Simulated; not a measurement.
# AuPbTb, PBE +U: a self-consistent calculation at fixed positions

Program: an electronic-structure code (development build), plane waves with its own PAW datasets. The cell is strained, with displaced atoms. It was generated, and needn't be a real material.

## Input

Lengths are in Å, energies in eV and positions fractional. Keys for the starting density, mixing and convergence are left out.

```yaml
crystal:
  lattice:
    - [0.000924, 3.409938, 3.41241]
    - [3.408915, -0.006751, 3.420085]
    - [3.405331, 3.414029, -0.003167]
  atoms:
    - { symbol: Au, position: [0.264465, 0.192234, 0.256563] }
    - { symbol: Pb, position: [0.003109, 0.060253, 0.925388] }
    - { symbol: Tb, position: [0.52231, 0.521046, 0.542028], spin: 6.0 }
kpoints:
  mp_grid: { grid: [5, 5, 5], shift: [0.5, 0.5, 0.0] }
magnetization:
  spin_polarized: true
scf:
  occupations: { method: fermi_dirac, width: 0.0284 }
hamiltonian:
  pseudopotentials: { kind: paw }
  xc: pbe
  hubbard:
    projectors: all-electron-ortho-atomic
    sites: [{ species: Tb, l: f, u_eff: 4.7 }]
basis:
  ecutwfc: 420
```

## Result

- Free energy: -35000.1227 eV per cell, -11666.7076 eV per atom (its zero depends on the PAW datasets)
- Energy extrapolated to zero smearing: -35000.1225 eV per cell
- Valence electrons: 52
- k-points at the start of the run: 63
- Spin: collinear
- Total spin moment of the cell: about 6.0 μB

Electrons near each atom are the smooth valence density's integral over a sphere (radii in Å: Au 1.40, Pb 1.40, Tb 1.40). The spheres may overlap, only waves up to 11 Å⁻¹ are summed, and the values aren't ionic charges. The spin moments are the program's own, from other spheres that don't overlap.

| Atom | Electrons | Spin moment, μB |
|---|---|---|
| Au 1 | 18.05 | -0.02 |
| Pb 2 | 12.22 | -0.02 |
| Tb 3 | 16.77 | 6.00 |

Eigenvalues of the Hubbard occupation matrices (spin up; spin down):

- Tb 3 4f: 1.00 1.00 1.00 1.00 1.00 1.00 1.00; 0.00 0.00 0.01 0.01 0.01 0.01 1.00

Long-wave Fourier components of the smooth valence density, as its integral over the cell times exp(-iG·r), in electrons:

| h k l | d, Å | Re | Im |
|---|---|---|---|
| 0 1 0 | 3.948 | 0.33 | -15.0 |
| 0 0 1 | 3.943 | -5.26 | -6.34 |
| 1 1 1 | 3.938 | -5.55 | 21.5 |
| 1 0 0 | 3.936 | -5.32 | -12.4 |
| 1 1 0 | 3.418 | 7.45 | -10.2 |
| 1 0 1 | 3.415 | 6.28 | 0.45 |
| 0 1 1 | 3.407 | 7.70 | -8.19 |
| 0 1 -1 | 2.420 | 21.6 | 0.65 |
| 1 2 1 | 2.414 | 20.5 | -2.42 |
| 1 -1 0 | 2.413 | 23.0 | -2.15 |
| 2 1 1 | 2.412 | 22.3 | -4.36 |
| 1 0 -1 | 2.411 | 23.6 | -1.96 |
| 1 1 2 | 2.411 | 20.5 | -2.13 |
| 1 2 0 | 2.063 | -8.51 | 5.84 |

This state isn't known to be the ground state. An open f shell has many self-consistent states, and a run often ends in a higher one.
